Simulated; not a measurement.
# Si2Os3LuPd2Co2O4, r2SCAN: a self-consistent calculation at fixed positions

Program: an electronic-structure code (development build), plane waves with its own PAW datasets. The cell is a stack of two films. It was generated, and needn't be a real material.

## Input

Lengths are in Å, energies in eV and positions fractional. Keys for the starting density, mixing and convergence are left out.

```yaml
crystal:
  lattice:
    - [5.251571, 0.055305, -0.000469]
    - [-2.28197, -5.428549, -0.014796]
    - [-0.000555, 0.017356, 6.195624]
  atoms:
    - { symbol: Si, position: [0.618898, 0.193866, 0.348539] }
    - { symbol: Si, position: [0.27109, 0.518035, 0.368005] }
    - { symbol: Os, position: [0.00297, 0.434366, 0.110687] }
    - { symbol: Os, position: [0.519832, 0.419942, 0.159916] }
    - { symbol: Os, position: [0.458896, 0.906528, 0.092538] }
    - { symbol: Lu, position: [0.907954, 0.851866, 0.405371] }
    - { symbol: Pd, position: [0.29873, 0.8327, 0.683436] }
    - { symbol: Pd, position: [0.78165, 0.801168, 0.893631] }
    - { symbol: Co, position: [0.789149, 0.334611, 0.650569] }
    - { symbol: Co, position: [0.323318, 0.345692, 0.839888] }
    - { symbol: O, position: [0.449649, 0.116977, 0.645197] }
    - { symbol: O, position: [0.91067, 0.120348, 0.859213] }
    - { symbol: O, position: [0.149987, 0.442501, 0.671854] }
    - { symbol: O, position: [0.697936, 0.45315, 0.902451] }
kpoints:
  mp_grid: { grid: [4, 4, 3], shift: [0.5, 0.0, 0.0] }
magnetization:
  spin_polarized: false
scf:
  occupations: { method: gaussian, width: 0.0526 }
  lower_state_search: "off"
hamiltonian:
  pseudopotentials: { kind: paw }
  xc: r2scan
basis:
  ecutwfc: 500
```

## Result

- Free energy: -76704.8020 eV per cell, -5478.9144 eV per atom (its zero depends on the PAW datasets)
- Energy extrapolated to zero smearing: -76704.7918 eV per cell
- Valence electrons: 175
- k-points at the start of the run: 24
- Spin: not polarised

Electrons near each atom are the smooth valence density's integral over a sphere (radii in Å: Si 1.40, Os 1.40, Lu 1.40, Pd 1.40, Co 1.39, O 0.95). The spheres may overlap, only waves up to 11 Å⁻¹ are summed, and the values aren't ionic charges.

| Atom | Electrons |
|---|---|
| Si 1 | 5.23 |
| Si 2 | 4.87 |
| Os 3 | 15.37 |
| Os 4 | 16.29 |
| Os 5 | 15.02 |
| Lu 6 | 22.78 |
| Pd 7 | 18.76 |
| Pd 8 | 18.36 |
| Co 9 | 18.46 |
| Co 10 | 18.42 |
| O 11 | 6.27 |
| O 12 | 5.82 |
| O 13 | 6.00 |
| O 14 | 6.08 |

Long-wave Fourier components of the smooth valence density, as its integral over the cell times exp(-iG·r), in electrons:

| h k l | d, Å | Re | Im |
|---|---|---|---|
| 0 0 1 | 6.196 | 14.8 | 21.8 |
| 0 1 0 | 5.404 | -7.60 | 2.39 |
| 1 0 0 | 4.820 | -0.42 | 12.2 |
| 1 -1 0 | 4.623 | 2.53 | -6.99 |
| 0 1 -1 | 4.084 | -27.0 | -7.29 |
| 0 1 1 | 4.061 | -3.75 | -7.63 |
| 1 0 -1 | 3.808 | -25.7 | 1.97 |
| 1 0 1 | 3.800 | -9.23 | -3.93 |
| 1 -1 1 | 3.710 | 6.25 | 4.00 |
| 1 -1 -1 | 3.701 | 10.6 | 22.0 |
| 0 0 2 | 3.098 | -10.9 | -5.29 |
| 1 1 0 | 3.046 | -4.51 | 11.6 |
| 1 -2 0 | 2.899 | -0.84 | -11.4 |
| 1 1 -1 | 2.739 | -26.2 | -9.50 |

This state isn't known to be the ground state.
